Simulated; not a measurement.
# F6Zn2Cs2, PBE with spin-orbit coupling: a self-consistent calculation at fixed positions

Program: an electronic-structure code (development build), plane waves with its own PAW datasets. The cell is a known structure type with other elements put in, at an estimated volume. It was generated, and needn't be a real material.

## Input

Lengths are in Å, energies in eV and positions fractional. Keys for the starting density, mixing and convergence are left out.

```yaml
crystal:
  lattice:
    - [-3.157209, 3.157209, 4.145388]
    - [3.157209, -3.157209, 4.145388]
    - [3.157209, 3.157209, -4.145388]
  atoms:
    - { symbol: F, position: [0.73, 0.23, 0.96] }
    - { symbol: F, position: [0.23, 0.27, 0.5] }
    - { symbol: F, position: [0.27, 0.77, 0.04] }
    - { symbol: F, position: [0.77, 0.73, 0.5] }
    - { symbol: Zn, position: [0.5, 0.0, 0.5] }
    - { symbol: Zn, position: [0.0, 0.5, 0.5] }
    - { symbol: Cs, position: [0.25, 0.25, 0.0] }
    - { symbol: Cs, position: [0.75, 0.75, 0.0] }
    - { symbol: F, position: [0.75, 0.25, 0.5] }
    - { symbol: F, position: [0.25, 0.75, 0.5] }
kpoints:
  mp_grid: { grid: [4, 4, 4], shift: [0.5, 0.5, 0.5] }
magnetization:
  noncollinear: true
  spin_orbit: true
scf:
  occupations: { method: fermi_dirac, width: 0.0165 }
hamiltonian:
  pseudopotentials: { kind: paw_fr }
  xc: pbe
basis:
  ecutwfc: 420
```

## Result

- Free energy: -22846.3717 eV per cell, -2284.6372 eV per atom (its zero depends on the PAW datasets)
- Energy extrapolated to zero smearing: -22846.3717 eV per cell
- Valence electrons: 84
- k-points at the start of the run: 64 (the crystal's symmetry wasn't imposed)
- Spin: spinor wavefunctions, with every site's spin moment under 0.01 μB

Electrons near each atom are the smooth valence density's integral over a sphere (radii in Å: F 0.96, Zn 1.40, Cs 1.40). The spheres may overlap, only waves up to 11 Å⁻¹ are summed, and the values aren't ionic charges.

| Atom | Electrons |
|---|---|
| F 1 | 6.67 |
| F 2 | 6.67 |
| F 3 | 6.67 |
| F 4 | 6.67 |
| Zn 5 | 11.12 |
| Zn 6 | 11.12 |
| Cs 7 | 6.70 |
| Cs 8 | 6.70 |
| F 9 | 6.70 |
| F 10 | 6.70 |

Long-wave Fourier components of the smooth valence density, as its integral over the cell times exp(-iG·r), in electrons:

| h k l | d, Å | Re | Im |
|---|---|---|---|
| 0 0 1 | 4.465 | -22.0 | 0.00 |
| 1 -1 0 | 4.465 | -22.0 | 0.00 |
| 1 1 -1 | 4.145 | 21.7 | 0.00 |
| 1 -1 1 | 3.157 | 13.1 | 0.00 |
| 1 -1 -1 | 3.157 | 13.1 | 0.00 |
| 0 2 -1 | 3.038 | -12.2 | 0.00 |
| 1 1 -2 | 3.038 | -12.2 | 0.00 |
| 2 0 -1 | 3.038 | -12.2 | 0.00 |
| 1 1 0 | 3.038 | -12.2 | 0.00 |
| 0 1 1 | 2.673 | 5.13 | 0.00 |
| 0 1 -2 | 2.673 | -5.13 | 0.00 |
| 1 0 1 | 2.673 | -5.13 | 0.00 |
| 1 0 -2 | 2.673 | 5.13 | 0.00 |
| 1 -2 0 | 2.673 | -5.13 | 0.00 |

This state isn't known to be the ground state.
